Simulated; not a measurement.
# Ir2Ge2Sm, r2SCAN: a self-consistent calculation at fixed positions

Program: an electronic-structure code (development build), plane waves with its own PAW datasets. The cell is a known structure type with other elements put in, at an estimated volume. It was generated, and needn't be a real material.

## Input

Lengths are in Å, energies in eV and positions fractional. Keys for the starting density, mixing and convergence are left out.

```yaml
crystal:
  lattice:
    - [0.0, 4.177736, 0.0]
    - [4.177736, 0.0, 0.0]
    - [2.088868, 2.088868, -5.149422]
  atoms:
    - { symbol: Ir, position: [0.75, 0.25, 0.5] }
    - { symbol: Ir, position: [0.25, 0.75, 0.5] }
    - { symbol: Ge, position: [0.375, 0.375, 0.25] }
    - { symbol: Ge, position: [0.625, 0.625, 0.75] }
    - { symbol: Sm, position: [0.0, 0.0, 0.0] }
kpoints:
  mp_grid: { grid: [5, 5, 4], shift: [0.0, 0.0, 0.0] }
magnetization:
  spin_polarized: false
scf:
  occupations: { method: fermi_dirac }
  lower_state_search: standard
hamiltonian:
  pseudopotentials: { kind: paw }
  xc: r2scan
basis:
  ecutwfc: 500
```

## Result

- Free energy: -40760.5798 eV per cell, -8152.1160 eV per atom (its zero depends on the PAW datasets)
- Energy extrapolated to zero smearing: -40760.5097 eV per cell
- Valence electrons: 78
- k-points at the start of the run: 51 (the crystal's symmetry wasn't imposed)
- Spin: not polarised

Electrons near each atom are the smooth valence density's integral over a sphere (radii in Å: Ir 1.40, Ge 1.40, Sm 1.40). The spheres may overlap, only waves up to 11 Å⁻¹ are summed, and the values aren't ionic charges.

| Atom | Electrons |
|---|---|
| Ir 1 | 16.23 |
| Ir 2 | 16.23 |
| Ge 3 | 13.58 |
| Ge 4 | 13.58 |
| Sm 5 | 13.72 |

Long-wave Fourier components of the smooth valence density, as the integral over the cell of the density times exp(-iG·r), in electrons:

| h k l | d, Å | Re | Im |
|---|---|---|---|
| 0 0 1 | 5.149 | -15.6 | 0.00 |
| 0 1 0 | 3.871 | -4.82 | 0.00 |
| 0 1 1 | 3.871 | -4.82 | 0.00 |
| 1 0 0 | 3.871 | -4.83 | 0.00 |
| 1 0 1 | 3.871 | -4.82 | 0.00 |
| 1 1 1 | 2.954 | 7.98 | 0.00 |
| 1 -1 0 | 2.954 | 7.98 | 0.00 |
| 0 1 2 | 2.652 | 20.3 | 0.00 |
| 0 1 -1 | 2.652 | 20.3 | 0.00 |
| 1 0 2 | 2.652 | 20.3 | 0.00 |
| 1 0 -1 | 2.652 | 20.3 | 0.00 |
| 0 0 2 | 2.575 | 6.24 | 0.00 |
| 1 1 0 | 2.562 | 24.0 | 0.00 |
| 1 1 2 | 2.562 | 24.0 | 0.00 |

This state isn't known to be the ground state. Spin polarisation was switched off, and a magnetic state may lie much lower.
